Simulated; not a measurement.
# LiBa2OsO6Au2Pb4, PBE: a self-consistent calculation at fixed positions

Program: an electronic-structure code (development build), plane waves with its own PAW datasets. The cell is a stack of two films. It was generated, and needn't be a real material.

## Input

Lengths are in Å, energies in eV and positions fractional. Keys for the starting density, mixing and convergence are left out.

```yaml
crystal:
  lattice:
    - [5.744329, -0.008745, -0.040893]
    - [2.864375, 5.159132, -0.016819]
    - [-0.077547, 0.007722, 10.915582]
  atoms:
    - { symbol: Li, position: [0.683289, 0.410939, 0.05394] }
    - { symbol: Ba, position: [0.69521, 0.410303, 0.367526] }
    - { symbol: Ba, position: [0.025504, 0.735074, 0.162643] }
    - { symbol: Os, position: [0.372206, 0.074982, 0.264111] }
    - { symbol: O, position: [0.188602, 0.389921, 0.368406] }
    - { symbol: O, position: [0.647719, 0.938732, 0.376197] }
    - { symbol: O, position: [0.53359, 0.758515, 0.164269] }
    - { symbol: O, position: [0.046162, 0.215671, 0.166582] }
    - { symbol: O, position: [0.516462, 0.225487, 0.16073] }
    - { symbol: O, position: [0.196565, 0.908455, 0.378855] }
    - { symbol: Au, position: [0.20755, 0.480608, 0.793792] }
    - { symbol: Au, position: [0.710131, 0.463235, 0.798589] }
    - { symbol: Pb, position: [0.701051, 0.959015, 0.722777] }
    - { symbol: Pb, position: [0.335017, 0.646937, 0.550197] }
    - { symbol: Pb, position: [0.204929, 0.977635, 0.884385] }
    - { symbol: Pb, position: [0.021421, 0.323919, 0.564623] }
kpoints:
  mp_grid: { grid: [4, 4, 2], shift: [0.0, 0.5, 0.5] }
magnetization:
  spin_polarized: false
scf:
  occupations: { method: fermi_dirac }
  lower_state_search: "off"
hamiltonian:
  pseudopotentials: { kind: paw }
  xc: pbe
basis:
  ecutwfc: 420
```

## Result

- Free energy: -100817.2978 eV per cell, -6301.0811 eV per atom (its zero depends on the PAW datasets)
- Energy extrapolated to zero smearing: -100817.1501 eV per cell
- Valence electrons: 169
- k-points at the start of the run: 16
- Spin: not polarised

Electrons near each atom are the smooth valence density's integral over a sphere (radii in Å: Li 1.40, Ba 1.40, Os 1.40, O 0.95, Au 1.40, Pb 1.40). The spheres may overlap, only waves up to 11 Å⁻¹ are summed, and the values aren't ionic charges.

| Atom | Electrons |
|---|---|
| Li 1 | 2.72 |
| Ba 2 | 7.55 |
| Ba 3 | 7.34 |
| Os 4 | 15.66 |
| O 5 | 5.63 |
| O 6 | 5.64 |
| O 7 | 5.63 |
| O 8 | 5.63 |
| O 9 | 5.67 |
| O 10 | 5.58 |
| Au 11 | 17.80 |
| Au 12 | 17.81 |
| Pb 13 | 11.96 |
| Pb 14 | 12.05 |
| Pb 15 | 11.93 |
| Pb 16 | 12.06 |

Long-wave Fourier components of the smooth valence density, as its integral over the cell times exp(-iG·r), in electrons:

| h k l | d, Å | Re | Im |
|---|---|---|---|
| 0 0 1 | 10.915 | -10.0 | 7.89 |
| 0 0 2 | 5.457 | -42.4 | 13.9 |
| 0 1 0 | 5.163 | -10.5 | -10.1 |
| 1 0 0 | 5.026 | -5.29 | -18.3 |
| 1 1 0 | 5.013 | -7.04 | -14.0 |
| 0 1 1 | 4.670 | 1.22 | -26.9 |
| 0 1 -1 | 4.665 | 9.15 | 27.8 |
| 1 0 -1 | 4.588 | 7.53 | -7.17 |
| 1 1 -1 | 4.576 | 7.40 | -12.9 |
| 1 0 1 | 4.543 | -9.19 | 14.2 |
| 1 1 1 | 4.535 | -2.67 | 10.6 |
| 0 1 2 | 3.753 | -0.34 | 6.33 |
| 0 1 -2 | 3.748 | -3.96 | 7.28 |
| 1 0 -2 | 3.721 | 3.23 | -5.04 |

This state isn't known to be the ground state.
